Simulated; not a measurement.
# Mg2Cu, PBE: a self-consistent calculation at fixed positions

Program: an electronic-structure code (development build), plane waves with its own PAW datasets. The cell is a known structure type with other elements put in, then strained and with its atoms displaced. It was generated, and needn't be a real material.

## Input

Lengths are in Å, energies in eV and positions fractional. Keys for the starting density, mixing and convergence are left out.

```yaml
crystal:
  lattice:
    - [-0.006987, 3.049621, -0.017892]
    - [3.066688, -0.006987, 0.016305]
    - [1.501214, 1.55274, -5.240954]
  atoms:
    - { symbol: Mg, position: [0.325528, 0.339202, 0.335231] }
    - { symbol: Mg, position: [0.663245, 0.682814, 0.672706] }
    - { symbol: Cu, position: [0.988541, 0.026046, 0.015604] }
kpoints:
  mp_grid: { grid: [6, 6, 4], shift: [0.0, 0.0, 0.5] }
magnetization:
  spin_polarized: false
scf:
  occupations: { method: fermi_dirac }
  lower_state_search: "off"
hamiltonian:
  pseudopotentials: { kind: paw }
  xc: pbe
basis:
  ecutwfc: 420
```

## Result

- Free energy: -10472.5200 eV per cell, -3490.8400 eV per atom (its zero depends on the PAW datasets)
- Energy extrapolated to zero smearing: -10472.5014 eV per cell
- Valence electrons: 39
- k-points at the start of the run: 72
- Spin: not polarised

Electrons near each atom are the smooth valence density's integral over a sphere (radii in Å: Mg 1.40, Cu 1.40). The spheres may overlap, only waves up to 11 Å⁻¹ are summed, and the values aren't ionic charges.

| Atom | Electrons |
|---|---|
| Mg 1 | 9.14 |
| Mg 2 | 9.07 |
| Cu 3 | 18.39 |

Long-wave Fourier components of the smooth valence density, as its integral over the cell times exp(-iG·r), in electrons:

| h k l | d, Å | Re | Im |
|---|---|---|---|
| 0 0 1 | 5.240 | 8.72 | -1.49 |
| 0 1 0 | 2.952 | 7.63 | -1.91 |
| 1 0 1 | 2.937 | 7.07 | -0.45 |
| 0 1 1 | 2.935 | 6.39 | -3.03 |
| 1 0 0 | 2.919 | 7.51 | 0.79 |
| 0 0 2 | 2.620 | 6.36 | -2.30 |
| 0 1 -1 | 2.317 | 25.0 | -1.37 |
| 1 0 2 | 2.311 | 24.9 | -1.74 |
| 0 1 2 | 2.292 | 24.0 | -5.87 |
| 1 0 -1 | 2.284 | 24.6 | 2.86 |
| 1 -1 0 | 2.167 | 23.7 | 4.07 |
| 1 1 1 | 2.158 | 23.8 | -2.97 |
| 1 -1 1 | 2.014 | 5.48 | 1.10 |
| 1 1 2 | 1.996 | 5.86 | -2.79 |

This state isn't known to be the ground state.
